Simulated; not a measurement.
# CsO2Tb2, PBEsol +U: a self-consistent calculation at fixed positions

Program: an electronic-structure code (development build), plane waves with its own PAW datasets. The cell is a known structure type with other elements put in, at an estimated volume. It was generated, and needn't be a real material.

## Input

Lengths are in Å, energies in eV and positions fractional. Keys for the starting density, mixing and convergence are left out.

```yaml
crystal:
  lattice:
    - [0.0, 4.11538949, 0.0]
    - [4.11538949, 0.0, 0.0]
    - [2.05769424, 2.05769424, -6.50601205]
  atoms:
    - { symbol: Cs, position: [0.0, 0.0, 0.0] }
    - { symbol: O, position: [0.25, 0.75, 0.5] }
    - { symbol: O, position: [0.75, 0.25, 0.5] }
    - { symbol: Tb, position: [0.33894, 0.33894, 0.32212] }
    - { symbol: Tb, position: [0.66106, 0.66106, 0.67788] }
kpoints:
  mp_grid: { grid: [5, 5, 3], shift: [0.0, 0.0, 0.0] }
magnetization:
  spin_polarized: true
scf:
  occupations: { method: gaussian, width: 0.018 }
hamiltonian:
  pseudopotentials: { kind: paw }
  xc: pbesol
  hubbard:
    projectors: all-electron-atomic
    sites: [{ species: Tb, l: f, u_eff: 6.34 }]
basis:
  ecutwfc: 420
```

## Result

- Free energy: -26384.6742 eV per cell, -5276.9348 eV per atom (its zero depends on the PAW datasets)
- Energy extrapolated to zero smearing: -26384.6740 eV per cell
- Valence electrons: 59
- k-points at the start of the run: 24
- Spin: collinear
- Total spin moment of the cell: about 13.0 μB

Electrons near each atom are the smooth valence density's integral over a sphere (radii in Å: Cs 1.40, O 0.95, Tb 1.40). The spheres may overlap, only waves up to 11 Å⁻¹ are summed, and the values aren't ionic charges. The spin moments are the program's own, from other spheres that don't overlap.

| Atom | Electrons | Spin moment, μB |
|---|---|---|
| Cs 1 | 6.74 | 0.14 |
| O 2 | 5.63 | -0.04 |
| O 3 | 5.63 | -0.04 |
| Tb 4 | 16.74 | 6.00 |
| Tb 5 | 16.74 | 6.00 |

Long-wave Fourier components of the smooth valence density, as its integral over the cell times exp(-iG·r), in electrons:

| h k l | d, Å | Re | Im |
|---|---|---|---|
| 0 0 1 | 6.506 | -18.9 | 0.00 |
| 0 1 1 | 3.924 | -10.1 | 0.00 |
| 1 0 1 | 3.924 | -10.1 | 0.00 |
| 0 1 0 | 3.924 | -10.1 | 0.00 |
| 1 0 0 | 3.924 | -10.1 | 0.00 |
| 0 0 2 | 3.253 | -1.64 | 0.00 |
| 0 1 2 | 2.985 | 25.5 | 0.00 |
| 0 1 -1 | 2.985 | 25.5 | 0.00 |
| 1 0 2 | 2.985 | 25.5 | 0.00 |
| 1 0 -1 | 2.985 | 25.5 | 0.00 |
| 1 1 1 | 2.910 | 16.4 | 0.00 |
| 1 -1 0 | 2.910 | 16.4 | 0.00 |
| 1 1 0 | 2.656 | 1.40 | 0.00 |
| 1 1 2 | 2.656 | 1.41 | 0.00 |

This state isn't known to be the ground state. An open f shell has many self-consistent states, and a run often ends in a higher one.
